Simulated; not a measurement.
# Cs2Gd2Zn2Se6, a composed functional: a self-consistent calculation at fixed positions

Program: an electronic-structure code (development build), plane waves with its own PAW datasets. The cell is strained, with displaced atoms. It was generated, and needn't be a real material.

## Input

Lengths are in Å, energies in eV and positions fractional. Keys for the starting density, mixing and convergence are left out.

```yaml
crystal:
  lattice:
    - [4.367029, 0.003294, 0.146841]
    - [2.177286, -8.165259, 0.070947]
    - [-0.387812, -0.003455, -10.695714]
  atoms:
    - { symbol: Cs, position: [0.768664, 0.5107, 0.762285] }
    - { symbol: Cs, position: [0.282512, 0.464145, 0.252501] }
    - { symbol: Gd, position: [0.998837, 0.001008, 0.982206] }
    - { symbol: Gd, position: [0.988802, 0.008017, 0.478429] }
    - { symbol: Zn, position: [0.447628, 0.087833, 0.735058] }
    - { symbol: Zn, position: [0.550152, 0.933445, 0.240708] }
    - { symbol: Se, position: [0.35886, 0.263824, 0.932687] }
    - { symbol: Se, position: [0.623588, 0.755207, 0.43383] }
    - { symbol: Se, position: [0.591702, 0.760707, 0.067815] }
    - { symbol: Se, position: [0.371468, 0.234689, 0.535692] }
    - { symbol: Se, position: [0.076651, 0.884158, 0.754384] }
    - { symbol: Se, position: [0.945631, 0.100336, 0.250363] }
kpoints:
  mp_grid: { grid: [4, 3, 2], shift: [0.5, 0.5, 0.0] }
magnetization:
  spin_polarized: false
scf:
  occupations: { method: fermi_dirac }
  lower_state_search: "off"
hamiltonian:
  pseudopotentials: { kind: paw }
  xc:
    exchange: { pbe: { weight: 1.0, kappa: 0.472, mu: 0.2637 } }
    correlation: pbe
basis:
  ecutwfc: 420
```

## Result

- Free energy: -69664.1220 eV per cell, -5805.3435 eV per atom (its zero depends on the PAW datasets)
- Energy extrapolated to zero smearing: -69663.2672 eV per cell
- Valence electrons: 174
- k-points at the start of the run: 12
- Spin: not polarised

Electrons near each atom are the smooth valence density's integral over a sphere (radii in Å: Cs 1.40, Gd 1.40, Zn 1.40, Se 1.40). The spheres may overlap, only waves up to 11 Å⁻¹ are summed, and the values aren't ionic charges.

| Atom | Electrons |
|---|---|
| Cs 1 | 6.67 |
| Cs 2 | 6.68 |
| Gd 3 | 15.79 |
| Gd 4 | 15.86 |
| Zn 5 | 11.15 |
| Zn 6 | 11.36 |
| Se 7 | 14.99 |
| Se 8 | 14.96 |
| Se 9 | 15.03 |
| Se 10 | 15.03 |
| Se 11 | 15.04 |
| Se 12 | 15.16 |

Long-wave Fourier components of the smooth valence density, as its integral over the cell times exp(-iG·r), in electrons:

| h k l | d, Å | Re | Im |
|---|---|---|---|
| 0 0 1 | 10.677 | -0.52 | -3.32 |
| 0 1 0 | 8.167 | 62.9 | -2.15 |
| 0 1 1 | 6.488 | 8.48 | -0.30 |
| 0 1 -1 | 6.485 | -13.4 | 5.53 |
| 0 0 2 | 5.338 | 8.42 | 10.3 |
| 0 1 2 | 4.470 | 3.48 | -0.92 |
| 0 1 -2 | 4.467 | -3.75 | -4.75 |
| 1 0 0 | 4.213 | -6.28 | -3.99 |
| 1 1 0 | 4.210 | -5.60 | -1.30 |
| 0 2 0 | 4.083 | 0.04 | 1.41 |
| 1 0 -1 | 4.013 | -19.2 | -5.35 |
| 1 1 -1 | 4.010 | 17.2 | -1.84 |
| 1 0 1 | 3.832 | 20.2 | 1.29 |
| 1 1 1 | 3.829 | -10.3 | -1.43 |

This state isn't known to be the ground state.
